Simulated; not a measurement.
# ZnTb, PBE +U: a self-consistent calculation at fixed positions

Program: an electronic-structure code (development build), plane waves with its own PAW datasets. The cell is strained, with displaced atoms. It was generated, and needn't be a real material.

## Input

Lengths are in Å, energies in eV and positions fractional. Keys for the starting density, mixing and convergence are left out.

```yaml
crystal:
  lattice:
    - [3.542124, 0.000716, 0.000591]
    - [0.000716, 3.552787, -0.006114]
    - [0.000591, -0.006114, 3.541217]
  atoms:
    - { symbol: Zn, position: [0.51042, 0.54692, 0.490753] }
    - { symbol: Tb, position: [0.989564, 0.016843, 0.996987] }
kpoints:
  mp_grid: { grid: [5, 5, 5], shift: [0.5, 0.5, 0.5] }
magnetization:
  spin_polarized: true
scf:
  occupations: { method: fermi_dirac, width: 0.0137 }
hamiltonian:
  pseudopotentials: { kind: paw }
  xc: pbe
  hubbard:
    projectors: all-electron-ortho-atomic
    sites: [{ species: Tb, l: f, u: 7.24, j: 0.47 }]
basis:
  ecutwfc: 420
```

## Result

- Free energy: -13263.0776 eV per cell, -6631.5388 eV per atom (its zero depends on the PAW datasets)
- Energy extrapolated to zero smearing: -13263.0772 eV per cell
- Valence electrons: 31
- k-points at the start of the run: 63
- Spin: collinear
- Total spin moment of the cell: about 6.8 μB

Electrons near each atom are the smooth valence density's integral over a sphere (radii in Å: Zn 1.40, Tb 1.40). The spheres may overlap, only waves up to 11 Å⁻¹ are summed, and the values aren't ionic charges. The spin moments are the program's own, from other spheres that don't overlap.

| Atom | Electrons | Spin moment, μB |
|---|---|---|
| Zn 1 | 11.31 | 0.08 |
| Tb 2 | 16.78 | 6.26 |

Eigenvalues of the Hubbard occupation matrices (spin up; spin down):

- Tb 2 4f: 1.00 1.00 1.00 1.00 1.00 1.00 1.00; 0.00 0.00 0.00 0.00 0.00 0.00 1.00

Long-wave Fourier components of the smooth valence density, as its integral over the cell times exp(-iG·r), in electrons:

| h k l | d, Å | Re | Im |
|---|---|---|---|
| 0 1 0 | 3.553 | 4.01 | 1.33 |
| 1 0 0 | 3.542 | 3.66 | 1.46 |
| 0 0 1 | 3.541 | 3.68 | -0.29 |
| 0 1 -1 | 2.512 | 16.8 | -3.83 |
| 1 1 0 | 2.509 | 16.8 | -3.06 |
| 1 -1 0 | 2.508 | 17.0 | 3.38 |
| 1 0 1 | 2.505 | 17.3 | 0.77 |
| 1 0 -1 | 2.504 | 17.2 | -0.48 |
| 0 1 1 | 2.504 | 17.0 | -2.61 |
| 1 1 -1 | 2.049 | 2.00 | 2.14 |
| 1 -1 1 | 2.049 | 1.58 | -0.33 |
| 1 1 1 | 2.045 | 1.73 | 1.74 |
| 1 -1 -1 | 2.044 | 1.44 | 0.10 |
| 0 2 0 | 1.776 | 11.0 | -4.52 |

This state isn't known to be the ground state. An open f shell has many self-consistent states, and a run often ends in a higher one.
